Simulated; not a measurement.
# SnCoS4Cu2, LDA +U with spin-orbit coupling: a self-consistent calculation at fixed positions

Program: an electronic-structure code (development build), plane waves with its own PAW datasets. The cell matches entry 1533607 of the Crystallography Open Database, at 0.995 times its volume per atom.

## Input

Lengths are in Å, energies in eV and positions fractional. Keys for the starting density, mixing and convergence are left out.

```yaml
crystal:
  lattice:
    - [0.0, 5.386326, 0.0]
    - [5.386326, 0.0, 0.0]
    - [2.693163, 2.693163, -5.385228]
  atoms:
    - { symbol: Sn, position: [0.5, 0.5, 0.0] }
    - { symbol: Co, position: [0.0, 0.0, 0.0], spin: 3, spin_axis: [0.4083, 0.4083, -0.81644] }
    - { symbol: S, position: [0.3753, 0.3753, 0.7336] }
    - { symbol: S, position: [0.6247, 0.1089, 0.2664] }
    - { symbol: S, position: [0.8911, 0.8911, 0.7336] }
    - { symbol: S, position: [0.1089, 0.6247, 0.2664] }
    - { symbol: Cu, position: [0.75, 0.25, 0.5], spin: 1, spin_axis: [0.4083, 0.4083, -0.81644] }
    - { symbol: Cu, position: [0.25, 0.75, 0.5], spin: 1, spin_axis: [0.4083, 0.4083, -0.81644] }
kpoints:
  mp_grid: { grid: [4, 4, 4], shift: [0.0, 0.0, 0.5] }
magnetization:
  noncollinear: true
  spin_orbit: true
scf:
  occupations: { method: gaussian, width: 0.1848 }
hamiltonian:
  pseudopotentials: { kind: paw_fr }
  xc: lda
  hubbard:
    projectors: all-electron-ortho-atomic
    sites: [{ species: Cu, l: d, u_eff: 2.81 }]
basis:
  ecutwfc: 420
```

## Result

- Free energy: -27536.3893 eV per cell, -3442.0487 eV per atom (its zero depends on the PAW datasets)
- Energy extrapolated to zero smearing: -27536.3617 eV per cell
- Valence electrons: 93
- k-points at the start of the run: 32
- Spin: spinor wavefunctions
- Total spin moment of the cell: about (0.1, 0.1, -2.9) μB

Electrons near each atom are the smooth valence density's integral over a sphere (radii in Å: Sn 1.40, Co 1.39, S 1.32, Cu 1.40). The spheres may overlap, only waves up to 11 Å⁻¹ are summed, and the values aren't ionic charges. The spin moments are the program's own, under a smooth weight round each atom that overlaps its neighbours', so an atom can show some of a neighbour's spin and they needn't add up to the total.

| Atom | Electrons | Spin moment (x, y, z), μB |
|---|---|---|
| Sn 1 | 12.44 | 0.00, 0.00, -0.02 |
| Co 2 | 16.52 | 0.06, 0.06, -2.01 |
| S 3 | 5.42 | 0.00, 0.00, -0.10 |
| S 4 | 5.42 | 0.00, 0.00, -0.10 |
| S 5 | 5.42 | 0.00, 0.00, -0.10 |
| S 6 | 5.42 | 0.00, 0.00, -0.10 |
| Cu 7 | 18.86 | 0.00, 0.00, -0.08 |
| Cu 8 | 18.86 | 0.00, 0.00, -0.08 |

Eigenvalues of the Hubbard occupation matrices (spin and orbital together):

- Cu 7 3d: 0.96 0.97 0.97 0.98 0.98 0.98 0.98 0.99 0.99 0.99
- Cu 8 3d: 0.96 0.97 0.97 0.98 0.98 0.98 0.98 0.99 0.99 0.99

Long-wave Fourier components of the smooth valence density, as its integral over the cell times exp(-iG·r), in electrons:

| h k l | d, Å | Re | Im |
|---|---|---|---|
| 0 0 1 | 5.385 | -9.93 | 0.00 |
| 0 1 0 | 4.817 | 4.58 | 0.00 |
| 0 1 1 | 4.817 | 4.58 | 0.00 |
| 1 0 0 | 4.817 | 4.58 | 0.00 |
| 1 0 1 | 4.817 | 4.58 | 0.00 |
| 1 1 1 | 3.809 | -8.50 | 0.00 |
| 1 -1 0 | 3.809 | -8.50 | 0.00 |
| 1 1 0 | 3.110 | 50.7 | 11.0 |
| 1 1 2 | 3.110 | 50.7 | -11.0 |
| 1 -1 1 | 3.110 | 50.7 | 11.0 |
| 1 -1 -1 | 3.110 | 50.7 | -11.0 |
| 0 1 2 | 2.987 | 4.07 | 0.00 |
| 0 1 -1 | 2.987 | 4.07 | 0.00 |
| 1 0 2 | 2.987 | 4.07 | 0.00 |

This state isn't known to be the ground state.
